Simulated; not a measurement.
# Fe2Ge4, a composed functional: a self-consistent calculation at fixed positions

Program: an electronic-structure code (development build), plane waves with its own PAW datasets. The cell is a known structure type with other elements put in, then strained and with its atoms displaced. It was generated, and needn't be a real material.

## Input

Lengths are in Å, energies in eV and positions fractional. Keys for the starting density, mixing and convergence are left out.

```yaml
crystal:
  lattice:
    - [3.207006, 0.003104, -0.003931]
    - [0.004306, 4.449257, 0.011846]
    - [-0.006393, 0.013887, 5.21632]
  atoms:
    - { symbol: Fe, position: [0.057151, 0.033928, 0.96176], spin: 4.0 }
    - { symbol: Fe, position: [0.562227, 0.498315, 0.494774], spin: 4.0 }
    - { symbol: Ge, position: [0.00483, 0.228008, 0.326028] }
    - { symbol: Ge, position: [0.554695, 0.257276, 0.887019] }
    - { symbol: Ge, position: [0.025395, 0.787031, 0.657998] }
    - { symbol: Ge, position: [0.534984, 0.73338, 0.104149] }
kpoints:
  mp_grid: { grid: [6, 4, 4], shift: [0, 0, 0] }
magnetization:
  spin_polarized: true
scf:
  occupations: { method: fermi_dirac, width: 0.0322 }
hamiltonian:
  pseudopotentials: { kind: paw }
  xc:
    exchange: pbe
    correlation: pbe
    exx: { coeff: 0.157, omega: 0.234 }
basis:
  ecutwfc: 420
```

## Result

- Free energy: -26131.6931 eV per cell, -4355.2822 eV per atom (its zero depends on the PAW datasets)
- Energy extrapolated to zero smearing: -26131.6891 eV per cell
- Valence electrons: 88
- k-points at the start of the run: 52
- Spin: collinear
- Total spin moment of the cell: about 1.0 μB

Electrons near each atom are the smooth valence density's integral over a sphere (radii in Å: Fe 1.40, Ge 1.40). The spheres may overlap, only waves up to 11 Å⁻¹ are summed, and the values aren't ionic charges. The spin moments are the program's own, from other spheres that don't overlap.

| Atom | Electrons | Spin moment, μB |
|---|---|---|
| Fe 1 | 18.38 | -0.17 |
| Fe 2 | 16.81 | 1.18 |
| Ge 3 | 13.77 | -0.01 |
| Ge 4 | 14.63 | 0.00 |
| Ge 5 | 14.01 | -0.01 |
| Ge 6 | 13.57 | -0.01 |

Long-wave Fourier components of the smooth valence density, as its integral over the cell times exp(-iG·r), in electrons:

| h k l | d, Å | Re | Im |
|---|---|---|---|
| 0 0 1 | 5.216 | 6.25 | 2.85 |
| 0 1 0 | 4.449 | 2.29 | -3.31 |
| 0 1 1 | 3.394 | 17.1 | 1.48 |
| 0 1 -1 | 3.376 | 24.8 | -7.31 |
| 1 0 0 | 3.207 | 0.95 | 4.02 |
| 1 0 -1 | 2.735 | -3.83 | -5.23 |
| 1 0 1 | 2.729 | -1.34 | -1.08 |
| 0 0 2 | 2.608 | 14.9 | 5.00 |
| 1 1 0 | 2.604 | 25.4 | -10.9 |
| 1 -1 0 | 2.599 | 22.5 | -5.88 |
| 1 -1 -1 | 2.331 | -24.2 | 5.25 |
| 1 1 1 | 2.331 | -23.8 | 3.48 |
| 1 1 -1 | 2.329 | 20.9 | -8.64 |
| 1 -1 1 | 2.322 | 23.8 | 1.49 |

This state isn't known to be the ground state.
